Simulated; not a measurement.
# ReF6Rb2, PBE: a self-consistent calculation at fixed positions

Program: an electronic-structure code (development build), plane waves with its own PAW datasets. The cell is strained, with displaced atoms. It was generated, and needn't be a real material.

## Input

Lengths are in Å, energies in eV and positions fractional. Keys for the starting density, mixing and convergence are left out.

```yaml
crystal:
  lattice:
    - [3.093036, 5.374363, 0.078675]
    - [-3.167269, 5.417222, 0.126076]
    - [-0.037317, 0.093064, 4.6315]
  atoms:
    - { symbol: Re, position: [0.999378, 0.963855, 0.999666] }
    - { symbol: F, position: [0.315145, 0.877807, 0.244734] }
    - { symbol: F, position: [0.876881, 0.293358, 0.297162] }
    - { symbol: F, position: [0.860866, 0.823075, 0.220921] }
    - { symbol: F, position: [0.102606, 0.212198, 0.709009] }
    - { symbol: F, position: [0.156149, 0.632619, 0.809655] }
    - { symbol: F, position: [0.711677, 0.16162, 0.828323] }
    - { symbol: Rb, position: [0.353135, 0.329964, 0.229131] }
    - { symbol: Rb, position: [0.686662, 0.653633, 0.68026] }
kpoints:
  mp_grid: { grid: [4, 4, 4], shift: [0.0, 0.5, 0.0] }
magnetization:
  spin_polarized: false
scf:
  occupations: { method: fermi_dirac }
  lower_state_search: "off"
hamiltonian:
  pseudopotentials: { kind: paw }
  xc: pbe
basis:
  ecutwfc: 420
```

## Result

- Free energy: -22254.6321 eV per cell, -2472.7369 eV per atom (its zero depends on the PAW datasets)
- Energy extrapolated to zero smearing: -22254.4558 eV per cell
- Valence electrons: 75
- k-points at the start of the run: 32
- Spin: not polarised

Electrons near each atom are the smooth valence density's integral over a sphere (radii in Å: Re 1.40, F 0.96, Rb 1.40). The spheres may overlap, only waves up to 11 Å⁻¹ are summed, and the values aren't ionic charges.

| Atom | Electrons |
|---|---|
| Re 1 | 14.20 |
| F 2 | 6.66 |
| F 3 | 6.64 |
| F 4 | 6.81 |
| F 5 | 6.64 |
| F 6 | 6.69 |
| F 7 | 6.82 |
| Rb 8 | 7.48 |
| Rb 9 | 7.47 |

Long-wave Fourier components of the smooth valence density, as its integral over the cell times exp(-iG·r), in electrons:

| h k l | d, Å | Re | Im |
|---|---|---|---|
| 0 1 0 | 5.445 | 10.9 | -0.83 |
| 1 1 0 | 5.392 | 11.5 | 2.02 |
| 1 0 0 | 5.383 | 18.9 | 1.31 |
| 0 0 1 | 4.628 | 12.4 | -1.55 |
| 0 1 1 | 3.585 | 12.2 | -1.82 |
| 1 1 1 | 3.582 | 11.3 | 12.1 |
| 1 0 1 | 3.521 | 6.34 | 1.12 |
| 1 0 -1 | 3.499 | 10.3 | -3.49 |
| 0 1 -1 | 3.471 | 8.87 | 8.24 |
| 1 1 -1 | 3.446 | 12.2 | 12.4 |
| 1 2 0 | 3.135 | 5.36 | -2.80 |
| 1 -1 0 | 3.130 | 5.77 | 2.07 |
| 2 1 0 | 3.100 | 6.68 | 2.40 |
| 0 2 0 | 2.723 | -11.5 | 2.73 |

This state isn't known to be the ground state.
